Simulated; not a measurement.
# Mo2O12Ni2Sr4, PBE +U: a self-consistent calculation at fixed positions

Program: an electronic-structure code (development build), plane waves with its own PAW datasets. The cell is a known structure type with other elements put in, at an estimated volume. It was generated, and needn't be a real material.

## Input

Lengths are in Å, energies in eV and positions fractional. Keys for the starting density, mixing and convergence are left out.

```yaml
crystal:
  lattice:
    - [3.98431705, 3.98431705, 7.9686341]
    - [7.9686341, 3.98431705, 3.98431705]
    - [3.98431705, 7.9686341, 3.98431705]
  atoms:
    - { symbol: Mo, position: [0.0, 0.0, 0.0] }
    - { symbol: Mo, position: [0.5, 0.5, 0.5] }
    - { symbol: O, position: [0.375, 0.875, 0.375] }
    - { symbol: O, position: [0.875, 0.375, 0.875] }
    - { symbol: O, position: [0.375, 0.375, 0.875] }
    - { symbol: O, position: [0.875, 0.875, 0.375] }
    - { symbol: O, position: [0.125, 0.625, 0.125] }
    - { symbol: O, position: [0.625, 0.125, 0.625] }
    - { symbol: O, position: [0.125, 0.125, 0.625] }
    - { symbol: O, position: [0.625, 0.625, 0.125] }
    - { symbol: O, position: [0.375, 0.875, 0.875] }
    - { symbol: O, position: [0.875, 0.375, 0.375] }
    - { symbol: O, position: [0.125, 0.625, 0.625] }
    - { symbol: O, position: [0.625, 0.125, 0.125] }
    - { symbol: Ni, position: [0.25, 0.25, 0.25] }
    - { symbol: Ni, position: [0.75, 0.75, 0.75] }
    - { symbol: Sr, position: [0.125, 0.125, 0.125] }
    - { symbol: Sr, position: [0.625, 0.625, 0.625] }
    - { symbol: Sr, position: [0.375, 0.375, 0.375] }
    - { symbol: Sr, position: [0.875, 0.875, 0.875] }
kpoints:
  mp_grid: { grid: [4, 4, 4], shift: [0.0, 0.0, 0.0] }
magnetization:
  spin_polarized: true
scf:
  occupations: { method: fermi_dirac, width: 0.0652 }
hamiltonian:
  pseudopotentials: { kind: paw }
  xc: pbe
  hubbard:
    projectors: atomic
    sites:
      - { species: Mo, l: d, u_eff: 3.91 }
      - { species: Ni, l: d, u_eff: 1.43 }
basis:
  ecutwfc: 420
```

## Result

- Free energy: -42581.3016 eV per cell, -2129.0651 eV per atom (its zero depends on the PAW datasets)
- Energy extrapolated to zero smearing: -42581.3016 eV per cell
- Valence electrons: 176
- k-points at the start of the run: 36 (the crystal's symmetry wasn't imposed)
- Spin: collinear
- Total spin moment of the cell: about 0.0 μB

Electrons near each atom are the smooth valence density's integral over a sphere (radii in Å: Mo 1.40, O 0.95, Ni 1.38, Sr 1.40). The spheres may overlap, only waves up to 11 Å⁻¹ are summed, and the values aren't ionic charges. The spin moments are the program's own, from other spheres that don't overlap.

| Atom | Electrons | Spin moment, μB |
|---|---|---|
| Mo 1 | 13.22 | 0.00 |
| Mo 2 | 13.22 | 0.00 |
| O 3 | 5.68 | -0.04 |
| O 4 | 5.68 | 0.04 |
| O 5 | 5.68 | -0.04 |
| O 6 | 5.68 | 0.04 |
| O 7 | 5.68 | -0.04 |
| O 8 | 5.68 | 0.04 |
| O 9 | 5.68 | -0.04 |
| O 10 | 5.68 | 0.04 |
| O 11 | 5.68 | 0.04 |
| O 12 | 5.68 | -0.04 |
| O 13 | 5.68 | 0.04 |
| O 14 | 5.68 | -0.04 |
| Ni 15 | 18.01 | -1.54 |
| Ni 16 | 18.01 | 1.54 |
| Sr 17 | 8.01 | 0.00 |
| Sr 18 | 8.01 | 0.00 |
| Sr 19 | 8.01 | 0.00 |
| Sr 20 | 8.01 | 0.00 |

Long-wave Fourier components of the smooth valence density, as its integral over the cell times exp(-iG·r), in electrons:

| h k l | d, Å | Re | Im |
|---|---|---|---|
| 0 1 1 | 4.601 | -10.5 | 0.00 |
| 1 1 0 | 4.601 | -10.5 | 0.00 |
| 2 2 2 | 4.601 | -10.5 | 0.00 |
| 1 0 1 | 4.601 | -10.5 | 0.00 |
| 1 1 2 | 3.984 | 45.1 | 0.00 |
| 1 2 1 | 3.984 | 45.1 | 0.00 |
| 2 1 1 | 3.984 | 45.1 | 0.00 |
| 1 0 -1 | 2.817 | 40.0 | 0.00 |
| 2 3 3 | 2.817 | 40.0 | 0.00 |
| 0 1 -1 | 2.817 | 40.0 | 0.00 |
| 1 -1 0 | 2.817 | 40.0 | 0.00 |
| 3 2 3 | 2.817 | 40.0 | 0.00 |
| 3 3 2 | 2.817 | 40.0 | 0.00 |
| 0 0 2 | 2.403 | -12.4 | 0.00 |

This state isn't known to be the ground state.
